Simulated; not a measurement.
# Te2O4Tb4, r2SCAN: a self-consistent calculation at fixed positions

Program: an electronic-structure code (development build), plane waves with its own PAW datasets. The cell is a slab in vacuum. It was generated, and needn't be a real material.

## Input

Lengths are in Å, energies in eV and positions fractional. Keys for the starting density, mixing and convergence are left out.

```yaml
crystal:
  lattice:
    - [6.848532, 0.0, 0.0]
    - [-1.098018, -3.913939, 0.0]
    - [0.0, 0.0, 23.54201759]
  atoms:
    - { symbol: Te, position: [0.017689, 0.017202, 0.36105657] }
    - { symbol: Te, position: [0.212912, 0.146752, 0.52088182] }
    - { symbol: O, position: [0.571002, 0.302825, 0.40088613] }
    - { symbol: O, position: [0.757985, 0.413171, 0.56065079] }
    - { symbol: O, position: [0.65981, 0.859359, 0.4783961] }
    - { symbol: O, position: [0.847479, 0.990428, 0.63894344] }
    - { symbol: Tb, position: [0.406818, 0.715631, 0.41344143] }
    - { symbol: Tb, position: [0.599786, 0.861133, 0.57451795] }
    - { symbol: Tb, position: [0.822046, 0.441991, 0.46625391] }
    - { symbol: Tb, position: [0.013796, 0.555412, 0.62443272] }
kpoints:
  mp_grid: { grid: [3, 5, 1], shift: [0.5, 0.0, 0.0] }
magnetization:
  spin_polarized: false
scf:
  occupations: { method: fermi_dirac }
hamiltonian:
  pseudopotentials: { kind: paw }
  xc: r2scan
efield:
  axis: 3
  dipole_correction: true
basis:
  ecutwfc: 500
```

## Result

- Free energy: -56084.9316 eV per cell, -5608.4932 eV per atom (its zero depends on the PAW datasets)
- Energy extrapolated to zero smearing: -56084.8015 eV per cell
- Valence electrons: 132
- k-points at the start of the run: 8
- Spin: not polarised

Electrons near each atom are the smooth valence density's integral over a sphere (radii in Å: Te 1.40, O 0.95, Tb 1.40). The spheres may overlap, only waves up to 11 Å⁻¹ are summed, and the values aren't ionic charges.

| Atom | Electrons |
|---|---|
| Te 1 | 14.00 |
| Te 2 | 14.16 |
| O 3 | 5.64 |
| O 4 | 5.75 |
| O 5 | 5.73 |
| O 6 | 5.66 |
| Tb 7 | 16.70 |
| Tb 8 | 16.85 |
| Tb 9 | 16.80 |
| Tb 10 | 16.79 |

Long-wave Fourier components of the smooth valence density, as its integral over the cell times exp(-iG·r), in electrons:

| h k l | d, Å | Re | Im |
|---|---|---|---|
| 0 0 1 | 23.542 | -111 | 0.39 |
| 0 0 2 | 11.771 | 59.0 | -0.80 |
| 0 0 3 | 7.847 | -5.56 | 0.66 |
| 1 0 0 | 6.594 | 9.23 | 16.9 |
| 1 0 1 | 6.350 | -10.5 | -8.14 |
| 1 0 -1 | 6.350 | 5.76 | -22.1 |
| 0 0 4 | 5.886 | -25.2 | 0.66 |
| 1 0 2 | 5.753 | -0.56 | -0.51 |
| 1 0 -2 | 5.753 | -22.8 | 21.7 |
| 1 0 3 | 5.048 | 11.9 | 4.80 |
| 1 0 -3 | 5.048 | 26.2 | -15.4 |
| 0 0 5 | 4.708 | 26.8 | -2.71 |
| 1 0 4 | 4.391 | -12.2 | -2.53 |
| 1 0 -4 | 4.391 | -8.95 | 4.40 |

This state isn't known to be the ground state.
